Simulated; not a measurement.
# Mn, HSE06: a self-consistent calculation at fixed positions

Program: an electronic-structure code (development build), plane waves with its own PAW datasets. The cell is a known structure type with other elements put in, at an estimated volume. It was generated, and needn't be a real material.

## Input

Lengths are in Å, energies in eV and positions fractional. Keys for the starting density, mixing and convergence are left out.

```yaml
crystal:
  lattice:
    - [-1.501294, 1.501294, 1.501294]
    - [1.501294, -1.501294, 1.501294]
    - [1.501294, 1.501294, -1.501294]
  atoms:
    - { symbol: Mn, position: [0.0, 0.0, 0.0], spin: 4.5 }
kpoints:
  mp_grid: { grid: [8, 8, 8], shift: [0, 0, 0] }
magnetization:
  spin_polarized: true
scf:
  occupations: { method: fermi_dirac, width: 0.0862 }
hamiltonian:
  pseudopotentials: { kind: paw }
  xc: hse06
basis:
  ecutwfc: 420
```

## Result

- Free energy: -3897.5021 eV per cell, -3897.5021 eV per atom (its zero depends on the PAW datasets)
- Energy extrapolated to zero smearing: -3897.4969 eV per cell
- Valence electrons: 15
- k-points at the start of the run: 29
- Spin: collinear
- Total spin moment of the cell: about 3.8 μB

Electrons near each atom are the smooth valence density's integral over a sphere (radii in Å: Mn 1.40). The spheres may overlap, only waves up to 11 Å⁻¹ are summed, and the values aren't ionic charges. The spin moments are the program's own, from other spheres that don't overlap.

| Atom | Electrons | Spin moment, μB |
|---|---|---|
| Mn 1 | 14.53 | 3.81 |

Long-wave Fourier components of the smooth valence density, as its integral over the cell times exp(-iG·r), in electrons:

| h k l | d, Å | Re | Im |
|---|---|---|---|
| 0 0 1 | 2.123 | 7.94 | 0.00 |
| 0 1 0 | 2.123 | 7.94 | 0.00 |
| 0 1 -1 | 2.123 | 7.94 | 0.00 |
| 1 0 0 | 2.123 | 7.94 | 0.00 |
| 1 0 -1 | 2.123 | 7.94 | 0.00 |
| 1 -1 0 | 2.123 | 7.94 | 0.00 |
| 1 1 -1 | 1.501 | 5.33 | 0.00 |
| 1 -1 1 | 1.501 | 5.33 | 0.00 |
| 1 -1 -1 | 1.501 | 5.33 | 0.00 |
| 0 1 1 | 1.226 | 3.60 | 0.00 |
| 0 1 -2 | 1.226 | 3.60 | 0.00 |
| 0 2 -1 | 1.226 | 3.60 | 0.00 |
| 1 0 1 | 1.226 | 3.60 | 0.00 |
| 1 0 -2 | 1.226 | 3.60 | 0.00 |

This state isn't known to be the ground state.
